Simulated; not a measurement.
# Fe2O2Cl2, PBE +U: a self-consistent calculation at fixed positions

Program: an electronic-structure code (development build), plane waves with its own PAW datasets. The cell is a known structure type with other elements put in, then strained and with its atoms displaced. It was generated, and needn't be a real material.

## Input

Lengths are in Å, energies in eV and positions fractional. Keys for the starting density, mixing and convergence are left out.

```yaml
crystal:
  lattice:
    - [3.565965, -0.007623, -0.003539]
    - [-0.007623, 3.561371, 0.009629]
    - [-0.005973, 0.016254, 5.987931]
  atoms:
    - { symbol: Fe, position: [0.99399, 0.501671, 0.174874] }
    - { symbol: Fe, position: [0.506246, 0.997402, 0.813834] }
    - { symbol: O, position: [0.002899, 0.997482, 0.001437] }
    - { symbol: O, position: [0.500436, 0.509052, 0.994874] }
    - { symbol: Cl, position: [0.980558, 0.490959, 0.645484] }
    - { symbol: Cl, position: [0.50788, 0.99509, 0.351689] }
kpoints:
  mp_grid: { grid: [5, 5, 3], shift: [0.0, 0.5, 0.5] }
magnetization:
  spin_polarized: true
scf:
  occupations: { method: cold, width: 0.1725 }
hamiltonian:
  pseudopotentials: { kind: paw }
  xc: pbe
  hubbard:
    projectors: all-electron-ortho-atomic
    sites: [{ species: Fe, l: d, u_eff: 5.12 }]
basis:
  ecutwfc: 420
```

## Result

- Free energy: -12249.1270 eV per cell, -2041.5212 eV per atom (its zero depends on the PAW datasets)
- Energy extrapolated to zero smearing: -12249.1270 eV per cell
- Valence electrons: 58
- k-points at the start of the run: 38
- Spin: collinear
- Total spin moment of the cell: about 0.0 μB

Electrons near each atom are the smooth valence density's integral over a sphere (radii in Å: Fe 1.40, O 0.95, Cl 1.28). The spheres may overlap, only waves up to 11 Å⁻¹ are summed, and the values aren't ionic charges. The spin moments are the program's own, from other spheres that don't overlap.

| Atom | Electrons | Spin moment, μB |
|---|---|---|
| Fe 1 | 15.19 | 3.83 |
| Fe 2 | 15.15 | -3.82 |
| O 3 | 5.68 | 0.00 |
| O 4 | 5.68 | 0.00 |
| Cl 5 | 6.29 | -0.06 |
| Cl 6 | 6.29 | 0.06 |

Long-wave Fourier components of the smooth valence density, as its integral over the cell times exp(-iG·r), in electrons:

| h k l | d, Å | Re | Im |
|---|---|---|---|
| 0 0 1 | 5.988 | 16.2 | 0.50 |
| 1 0 0 | 3.566 | -0.04 | 1.61 |
| 0 1 0 | 3.561 | 0.02 | 0.57 |
| 0 1 1 | 3.068 | -0.48 | 14.9 |
| 1 0 -1 | 3.067 | 0.93 | 14.7 |
| 1 0 1 | 3.061 | 0.45 | -14.9 |
| 0 1 -1 | 3.054 | -0.85 | -13.9 |
| 0 0 2 | 2.994 | -7.13 | -0.83 |
| 1 -1 0 | 2.525 | -17.4 | 0.19 |
| 1 1 0 | 2.514 | -17.3 | -0.70 |
| 1 -1 -1 | 2.331 | 2.59 | 0.24 |
| 1 -1 1 | 2.322 | 1.26 | -0.13 |
| 1 1 1 | 2.320 | 1.79 | -0.20 |
| 1 1 -1 | 2.316 | 1.96 | 0.11 |

This state isn't known to be the ground state.
